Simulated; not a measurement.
# KYbS2, r2SCAN0: a self-consistent calculation at fixed positions

Program: an electronic-structure code (development build), plane waves with its own PAW datasets. The cell is strained, with displaced atoms. It was generated, and needn't be a real material.

## Input

Lengths are in Å, energies in eV and positions fractional. Keys for the starting density, mixing and convergence are left out.

```yaml
crystal:
  lattice:
    - [4.06758, 0.040982, -0.069276]
    - [-1.998298, 3.448841, -0.001495]
    - [-0.150793, -2.389453, 6.959005]
  atoms:
    - { symbol: K, position: [0.025459, 0.978454, 0.985644] }
    - { symbol: Yb, position: [0.428924, 0.870793, 0.43957] }
    - { symbol: S, position: [0.335314, 0.545187, 0.738927] }
    - { symbol: S, position: [0.758181, 0.524746, 0.305161] }
kpoints:
  mp_grid: { grid: [3, 3, 2], shift: [0, 0, 0] }
magnetization:
  spin_polarized: false
scf:
  occupations: { method: fermi_dirac, width: 0.0153 }
hamiltonian:
  pseudopotentials: { kind: paw }
  xc: r2scan0
basis:
  ecutwfc: 500
```

## Result

The hybrid ran on the mesh above. Its free energy and density were then corrected to a 5×6×3 mesh, by adding the change that an r2SCAN run showed between the two meshes.

- Free energy: -17158.9352 eV per cell, -4289.7338 eV per atom (its zero depends on the PAW datasets)
- Valence electrons: 45
- k-points at the start of the run: 10
- Spin: not polarised

Electrons near each atom are the smooth valence density's integral over a sphere (radii in Å: K 1.40, Yb 1.40, S 1.32). The spheres may overlap, only waves up to 11 Å⁻¹ are summed, and the values aren't ionic charges.

| Atom | Electrons |
|---|---|
| K 1 | 7.93 |
| Yb 2 | 22.16 |
| S 3 | 5.25 |
| S 4 | 5.63 |

Long-wave Fourier components of the smooth valence density, as its integral over the cell times exp(-iG·r), in electrons:

| h k l | d, Å | Re | Im |
|---|---|---|---|
| 0 0 1 | 6.931 | -14.7 | -7.04 |
| 0 0 2 | 3.465 | 12.6 | 15.0 |
| 1 0 0 | 3.464 | -11.9 | -8.00 |
| 1 -1 0 | 3.441 | -9.85 | 4.49 |
| 0 1 -1 | 3.433 | -8.55 | -7.37 |
| 1 0 -1 | 3.392 | 17.1 | 0.67 |
| 1 -1 1 | 3.279 | 16.5 | 0.43 |
| 0 1 0 | 3.269 | 11.2 | 14.6 |
| 1 -1 -1 | 2.917 | 21.2 | -12.4 |
| 0 1 -2 | 2.913 | 25.5 | 0.94 |
| 1 0 1 | 2.870 | 20.2 | 9.31 |
| 1 0 -2 | 2.751 | -7.68 | 3.11 |
| 1 -1 2 | 2.642 | -8.60 | -6.63 |
| 0 1 1 | 2.636 | -0.68 | -13.4 |

This state isn't known to be the ground state.
